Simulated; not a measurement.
# S2NdBi, a composed functional: a self-consistent calculation at fixed positions

Program: an electronic-structure code (development build), plane waves with its own PAW datasets. The cell is a known structure type with other elements put in, then strained and with its atoms displaced. It was generated, and needn't be a real material.

## Input

Lengths are in Å, energies in eV and positions fractional. Keys for the starting density, mixing and convergence are left out.

```yaml
crystal:
  lattice:
    - [2.176757, 3.532336, -0.05206]
    - [-2.054148, 3.461548, 0.03981]
    - [-0.20854, -2.344203, 7.510699]
  atoms:
    - { symbol: S, position: [0.262747, 0.192604, 0.663075] }
    - { symbol: S, position: [0.817914, 0.830218, 0.281665] }
    - { symbol: Nd, position: [0.540773, 0.470386, 0.480796] }
    - { symbol: Bi, position: [0.005494, 0.91462, 0.975775] }
kpoints:
  mp_grid: { grid: [5, 5, 3], shift: [0.0, 0.5, 0.5] }
magnetization:
  spin_polarized: false
scf:
  occupations: { method: fermi_dirac }
  lower_state_search: "off"
hamiltonian:
  pseudopotentials: { kind: paw }
  xc: { exchange: { rpw86: 0.49, slater: 0.51 }, correlation: pbe }
basis:
  ecutwfc: 420
```

## Result

- Free energy: -21230.0218 eV per cell, -5307.5055 eV per atom (its zero depends on the PAW datasets)
- Energy extrapolated to zero smearing: -21229.7130 eV per cell
- Valence electrons: 41
- k-points at the start of the run: 38
- Spin: not polarised

Electrons near each atom are the smooth valence density's integral over a sphere (radii in Å: S 1.32, Nd 1.40, Bi 1.40). The spheres may overlap, only waves up to 11 Å⁻¹ are summed, and the values aren't ionic charges.

| Atom | Electrons |
|---|---|
| S 1 | 5.30 |
| S 2 | 5.30 |
| Nd 3 | 11.58 |
| Bi 4 | 12.55 |

Long-wave Fourier components of the smooth valence density, as its integral over the cell times exp(-iG·r), in electrons:

| h k l | d, Å | Re | Im |
|---|---|---|---|
| 0 0 1 | 7.501 | -2.69 | -0.11 |
| 0 0 2 | 3.751 | 12.4 | 3.10 |
| 1 0 0 | 3.602 | 2.69 | 1.39 |
| 0 1 0 | 3.539 | 2.92 | 2.93 |
| 1 0 -1 | 3.533 | 10.2 | -1.81 |
| 1 1 -1 | 3.455 | -0.49 | 5.21 |
| 0 1 -1 | 3.362 | 9.35 | 5.32 |
| 1 1 0 | 3.336 | 10.1 | 5.27 |
| 0 1 1 | 3.060 | 16.1 | 7.44 |
| 1 0 1 | 3.021 | 18.8 | -0.31 |
| 1 1 -2 | 2.972 | 17.8 | -3.71 |
| 1 0 -2 | 2.902 | 3.91 | -1.11 |
| 1 1 1 | 2.757 | 3.46 | 3.40 |
| 0 1 -2 | 2.746 | 2.36 | 1.33 |

This state isn't known to be the ground state.
